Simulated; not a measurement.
# Sm2Sb2, PBE: a self-consistent calculation at fixed positions

Program: an electronic-structure code (development build), plane waves with its own PAW datasets. The cell matches entry 1539419 of the Crystallography Open Database, at 0.989 times its volume per atom.

## Input

Lengths are in Å, energies in eV and positions fractional. Keys for the starting density, mixing and convergence are left out.

```yaml
crystal:
  lattice:
    - [3.12224781, 3.12224781, 6.24449561]
    - [-3.12224781, 3.12224781, 0.0]
    - [3.12224781, 3.12224781, 0.0]
  atoms:
    - { symbol: Sm, position: [0.0, 0.5, 0.5], spin: 5.0 }
    - { symbol: Sm, position: [0.5, 0.0, 0.5], spin: -5.0 }
    - { symbol: Sb, position: [0.0, 0.0, 0.0], spin: 0.0 }
    - { symbol: Sb, position: [0.5, 0.5, 0.0], spin: 0.0 }
kpoints:
  mp_grid: { grid: [3, 4, 5], shift: [0.0, 0.0, 0.5] }
magnetization:
  spin_polarized: true
scf:
  occupations: { method: fermi_dirac, width: 0.0115 }
hamiltonian:
  pseudopotentials: { kind: paw }
  xc: pbe
basis:
  ecutwfc: 420
```

## Result

- Free energy: -29461.6633 eV per cell, -7365.4158 eV per atom (its zero depends on the PAW datasets)
- Energy extrapolated to zero smearing: -29461.6595 eV per cell
- Valence electrons: 62
- k-points at the start of the run: 31 (the crystal's symmetry wasn't imposed)
- Spin: collinear
- Total spin moment of the cell: about 0.0 μB

Electrons near each atom are the smooth valence density's integral over a sphere (radii in Å: Sm 1.40, Sb 1.40). The spheres may overlap, only waves up to 11 Å⁻¹ are summed, and the values aren't ionic charges. The spin moments are the program's own, from other spheres that don't overlap.

| Atom | Electrons | Spin moment, μB |
|---|---|---|
| Sm 1 | 13.73 | 5.45 |
| Sm 2 | 13.73 | -5.45 |
| Sb 3 | 13.29 | -0.04 |
| Sb 4 | 13.29 | 0.04 |

Long-wave Fourier components of the smooth valence density, as its integral over the cell times exp(-iG·r), in electrons:

| h k l | d, Å | Re | Im |
|---|---|---|---|
| 1 1 0 | 3.605 | 0.22 | 0.00 |
| 1 -1 0 | 3.605 | 0.22 | 0.00 |
| 2 0 1 | 3.605 | 0.21 | 0.00 |
| 0 0 1 | 3.605 | 0.20 | 0.00 |
| 1 1 1 | 3.122 | 36.4 | 0.00 |
| 1 -1 1 | 3.122 | 36.4 | 0.00 |
| 2 0 0 | 3.122 | 36.4 | 0.00 |
| 0 2 0 | 2.208 | 25.2 | 0.00 |
| 2 0 2 | 2.208 | 25.1 | 0.00 |
| 1 -1 -1 | 2.208 | 25.2 | 0.00 |
| 3 1 1 | 2.208 | 25.2 | 0.00 |
| 3 -1 1 | 2.208 | 25.2 | 0.00 |
| 1 1 -1 | 2.208 | 25.2 | 0.00 |
| 2 2 1 | 1.883 | 1.48 | 0.00 |

This state isn't known to be the ground state. An open f shell has many self-consistent states, and a run often ends in a higher one.
